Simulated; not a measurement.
# Rb4Au4Ag4, a composed functional: a self-consistent calculation at fixed positions

Program: an electronic-structure code (development build), plane waves with its own PAW datasets. The cell is a known structure type with other elements put in, at an estimated volume. It was generated, and needn't be a real material.

## Input

Lengths are in Å, energies in eV and positions fractional. Keys for the starting density, mixing and convergence are left out.

```yaml
crystal:
  lattice:
    - [8.857587, 0.0, 0.0]
    - [0.0, 4.911438, 0.0]
    - [0.0, 0.0, 7.841707]
  atoms:
    - { symbol: Rb, position: [0.4899, 0.25, 0.3254] }
    - { symbol: Rb, position: [0.0101, 0.75, 0.8254] }
    - { symbol: Rb, position: [0.9899, 0.25, 0.1746] }
    - { symbol: Rb, position: [0.5101, 0.75, 0.6746] }
    - { symbol: Au, position: [0.3141, 0.25, 0.8933] }
    - { symbol: Au, position: [0.1859, 0.75, 0.3933] }
    - { symbol: Au, position: [0.8141, 0.25, 0.6067] }
    - { symbol: Au, position: [0.6859, 0.75, 0.1067] }
    - { symbol: Ag, position: [0.1613, 0.25, 0.5794] }
    - { symbol: Ag, position: [0.3387, 0.75, 0.0794] }
    - { symbol: Ag, position: [0.6613, 0.25, 0.9206] }
    - { symbol: Ag, position: [0.8387, 0.75, 0.4206] }
kpoints:
  mp_grid: { grid: [2, 4, 3], shift: [0.5, 0.0, 0.0] }
magnetization:
  spin_polarized: false
scf:
  occupations: { method: fermi_dirac, width: 0.0878 }
  lower_state_search: "off"
hamiltonian:
  pseudopotentials: { kind: paw }
  xc: { exchange: { b88: 0.14, pbe: 0.86 }, correlation: pbe }
basis:
  ecutwfc: 420
```

## Result

- Free energy: -96070.1056 eV per cell, -8005.8421 eV per atom (its zero depends on the PAW datasets)
- Energy extrapolated to zero smearing: -96070.0600 eV per cell
- Valence electrons: 188
- k-points at the start of the run: 6
- Spin: not polarised

Electrons near each atom are the smooth valence density's integral over a sphere (radii in Å: Rb 1.40, Au 1.40, Ag 1.40). The spheres may overlap, only waves up to 11 Å⁻¹ are summed, and the values aren't ionic charges.

| Atom | Electrons |
|---|---|
| Rb 1 | 7.48 |
| Rb 2 | 7.48 |
| Rb 3 | 7.48 |
| Rb 4 | 7.48 |
| Au 5 | 17.76 |
| Au 6 | 17.76 |
| Au 7 | 17.76 |
| Au 8 | 17.76 |
| Ag 9 | 17.98 |
| Ag 10 | 17.98 |
| Ag 11 | 17.98 |
| Ag 12 | 17.98 |

Long-wave Fourier components of the smooth valence density, as its integral over the cell times exp(-iG·r), in electrons:

| h k l | d, Å | Re | Im |
|---|---|---|---|
| 1 0 1 | 5.871 | -39.2 | 0.00 |
| 1 0 -1 | 5.871 | -39.2 | 0.00 |
| 2 0 0 | 4.429 | -45.8 | 0.00 |
| 0 1 1 | 4.162 | 45.1 | 0.00 |
| 0 1 -1 | 4.162 | -45.1 | 0.00 |
| 0 0 2 | 3.921 | 32.1 | 0.00 |
| 2 0 1 | 3.856 | 2.44 | 0.00 |
| 2 0 -1 | 3.856 | -2.44 | 0.00 |
| 1 1 1 | 3.767 | 3.84 | 0.00 |
| 1 1 -1 | 3.767 | 3.84 | 0.00 |
| 1 -1 1 | 3.767 | -3.84 | 0.00 |
| 1 -1 -1 | 3.767 | -3.84 | 0.00 |
| 1 0 2 | 3.585 | 8.91 | 0.00 |
| 1 0 -2 | 3.585 | -8.91 | 0.00 |

This state isn't known to be the ground state.
